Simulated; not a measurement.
# Mo8Ta8N8, PBE: a self-consistent calculation at fixed positions

Program: an electronic-structure code (development build), plane waves with its own PAW datasets. The cell is strained, with displaced atoms. It was generated, and needn't be a real material.

## Input

Lengths are in Å, energies in eV and positions fractional. Keys for the starting density, mixing and convergence are left out.

```yaml
crystal:
  lattice:
    - [6.306216, 3.118291, 0.023492]
    - [0.074728, 6.087126, -0.088045]
    - [3.219887, -0.074085, 7.864654]
  atoms:
    - { symbol: Mo, position: [0.065711, 0.245622, 0.900682] }
    - { symbol: Mo, position: [0.034287, 0.714061, 0.913139] }
    - { symbol: Mo, position: [0.545394, 0.483718, 0.898575] }
    - { symbol: Mo, position: [0.543634, 0.981689, 0.896708] }
    - { symbol: Mo, position: [0.206144, 0.388644, 0.106714] }
    - { symbol: Mo, position: [0.180346, 0.917661, 0.115265] }
    - { symbol: Mo, position: [0.677223, 0.181502, 0.100275] }
    - { symbol: Mo, position: [0.720123, 0.631263, 0.099032] }
    - { symbol: Ta, position: [0.30114, 0.135387, 0.337883] }
    - { symbol: Ta, position: [0.336115, 0.603445, 0.339294] }
    - { symbol: Ta, position: [0.837727, 0.323781, 0.319752] }
    - { symbol: Ta, position: [0.844553, 0.81852, 0.325784] }
    - { symbol: Ta, position: [0.42079, 0.287713, 0.663899] }
    - { symbol: Ta, position: [0.420401, 0.798415, 0.667292] }
    - { symbol: Ta, position: [0.928425, 0.026096, 0.646848] }
    - { symbol: Ta, position: [0.904735, 0.537777, 0.669461] }
    - { symbol: "N", position: [0.20358, 0.163308, 0.620238] }
    - { symbol: "N", position: [0.195389, 0.647574, 0.614872] }
    - { symbol: "N", position: [0.697919, 0.392645, 0.628235] }
    - { symbol: "N", position: [0.686484, 0.897856, 0.623037] }
    - { symbol: "N", position: [0.039089, 0.482694, 0.380896] }
    - { symbol: "N", position: [0.040982, 0.969207, 0.395916] }
    - { symbol: "N", position: [0.573874, 0.230762, 0.387388] }
    - { symbol: "N", position: [0.551439, 0.733685, 0.383656] }
kpoints:
  mp_grid: { grid: [3, 4, 3], shift: [0.5, 0.5, 0.5] }
magnetization:
  spin_polarized: false
scf:
  occupations: { method: fermi_dirac }
  lower_state_search: "off"
hamiltonian:
  pseudopotentials: { kind: paw }
  xc: pbe
basis:
  ecutwfc: 420
```

## Result

- Free energy: -122192.2593 eV per cell, -5091.3441 eV per atom (its zero depends on the PAW datasets)
- Energy extrapolated to zero smearing: -122192.1241 eV per cell
- Valence electrons: 256
- k-points at the start of the run: 18
- Spin: not polarised

Electrons near each atom are the smooth valence density's integral over a sphere (radii in Å: Mo 1.40, Ta 1.40, N 1.02). The spheres may overlap, only waves up to 11 Å⁻¹ are summed, and the values aren't ionic charges.

| Atom | Electrons |
|---|---|
| Mo 1 | 13.08 |
| Mo 2 | 12.88 |
| Mo 3 | 12.98 |
| Mo 4 | 12.99 |
| Mo 5 | 13.20 |
| Mo 6 | 13.01 |
| Mo 7 | 12.92 |
| Mo 8 | 13.07 |
| Ta 9 | 11.56 |
| Ta 10 | 11.57 |
| Ta 11 | 11.67 |
| Ta 12 | 11.58 |
| Ta 13 | 11.62 |
| Ta 14 | 11.48 |
| Ta 15 | 11.63 |
| Ta 16 | 11.56 |
| N 17 | 5.08 |
| N 18 | 5.04 |
| N 19 | 5.10 |
| N 20 | 5.12 |
| N 21 | 5.20 |
| N 22 | 5.18 |
| N 23 | 5.05 |
| N 24 | 5.02 |

Long-wave Fourier components of the smooth valence density, as its integral over the cell times exp(-iG·r), in electrons:

| h k l | d, Å | Re | Im |
|---|---|---|---|
| 0 0 1 | 7.827 | 7.30 | -2.31 |
| 1 0 1 | 5.863 | -1.28 | -4.95 |
| 1 0 0 | 5.773 | 2.81 | -0.43 |
| 1 1 0 | 5.458 | -4.54 | -0.54 |
| 0 1 0 | 5.310 | -5.24 | -4.66 |
| 0 1 -1 | 4.882 | -2.06 | -3.37 |
| 1 1 1 | 4.851 | -3.91 | -4.96 |
| 1 1 -1 | 4.178 | -4.91 | 4.32 |
| 1 0 2 | 4.054 | 2.49 | -1.00 |
| 0 1 1 | 4.028 | -6.39 | -1.22 |
| 1 0 -1 | 3.967 | 0.27 | 6.48 |
| 0 0 2 | 3.913 | -7.37 | -2.81 |
| 0 1 -2 | 3.512 | 2.71 | 3.14 |
| 2 1 1 | 3.463 | -4.62 | 0.56 |

This state isn't known to be the ground state.
